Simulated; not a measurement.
# Zn2Fe4O8, r2SCAN: a self-consistent calculation at fixed positions

Program: an electronic-structure code (development build), plane waves with its own PAW datasets. The cell matches entry 1010130 of the Crystallography Open Database, at 1.001 times its volume per atom.

## Input

Lengths are in Å, energies in eV and positions fractional. Keys for the starting density, mixing and convergence are left out.

```yaml
crystal:
  lattice:
    - [0.0, 4.176715, 4.176715]
    - [4.176715, 0.0, 4.176715]
    - [4.176715, 4.176715, 0.0]
  atoms:
    - { symbol: Zn, position: [0.0, 0.0, 0.0] }
    - { symbol: Zn, position: [0.25, 0.25, 0.25] }
    - { symbol: Fe, position: [0.625, 0.625, 0.625] }
    - { symbol: Fe, position: [0.125, 0.625, 0.625] }
    - { symbol: Fe, position: [0.625, 0.625, 0.125] }
    - { symbol: Fe, position: [0.625, 0.125, 0.625] }
    - { symbol: O, position: [0.375, 0.375, 0.375] }
    - { symbol: O, position: [0.375, 0.875, 0.875] }
    - { symbol: O, position: [0.375, 0.375, 0.875] }
    - { symbol: O, position: [0.875, 0.375, 0.875] }
    - { symbol: O, position: [0.875, 0.375, 0.375] }
    - { symbol: O, position: [0.875, 0.875, 0.875] }
    - { symbol: O, position: [0.375, 0.875, 0.375] }
    - { symbol: O, position: [0.875, 0.875, 0.375] }
kpoints:
  mp_grid: { grid: [4, 4, 4], shift: [0.0, 0.0, 0.0] }
magnetization:
  spin_polarized: false
scf:
  occupations: { method: fermi_dirac, width: 0.1061 }
  lower_state_search: "off"
hamiltonian:
  pseudopotentials: { kind: paw }
  xc: r2scan
basis:
  ecutwfc: 500
```

## Result

- Free energy: -29137.0638 eV per cell, -2081.2188 eV per atom (its zero depends on the PAW datasets)
- Energy extrapolated to zero smearing: -29136.6725 eV per cell
- Valence electrons: 136
- k-points at the start of the run: 8
- Spin: not polarised

Electrons near each atom are the smooth valence density's integral over a sphere (radii in Å: Zn 1.40, Fe 1.40, O 0.95). The spheres may overlap, only waves up to 11 Å⁻¹ are summed, and the values aren't ionic charges.

| Atom | Electrons |
|---|---|
| Zn 1 | 12.90 |
| Zn 2 | 12.90 |
| Fe 3 | 15.66 |
| Fe 4 | 15.66 |
| Fe 5 | 15.66 |
| Fe 6 | 15.66 |
| O 7 | 5.68 |
| O 8 | 5.68 |
| O 9 | 5.68 |
| O 10 | 5.68 |
| O 11 | 5.68 |
| O 12 | 5.68 |
| O 13 | 5.68 |
| O 14 | 5.68 |

Long-wave Fourier components of the smooth valence density, as its integral over the cell times exp(-iG·r), in electrons:

| h k l | d, Å | Re | Im |
|---|---|---|---|
| 0 0 1 | 4.823 | -9.19 | 9.19 |
| 0 1 0 | 4.823 | -9.19 | 9.19 |
| 1 0 0 | 4.823 | -9.19 | 9.19 |
| 1 1 1 | 4.823 | -9.19 | -9.19 |
| 0 1 -1 | 2.953 | 16.6 | 0.00 |
| 1 0 -1 | 2.953 | 16.6 | 0.00 |
| 1 1 2 | 2.953 | 16.6 | 0.00 |
| 1 2 1 | 2.953 | 16.6 | 0.00 |
| 1 -1 0 | 2.953 | 16.6 | 0.00 |
| 2 1 1 | 2.953 | 16.6 | 0.00 |
| 0 1 2 | 2.519 | 22.0 | 22.0 |
| 0 2 1 | 2.519 | 22.0 | 22.0 |
| 1 0 2 | 2.519 | 22.0 | 22.0 |
| 1 2 2 | 2.519 | 22.0 | -22.0 |

This state isn't known to be the ground state.
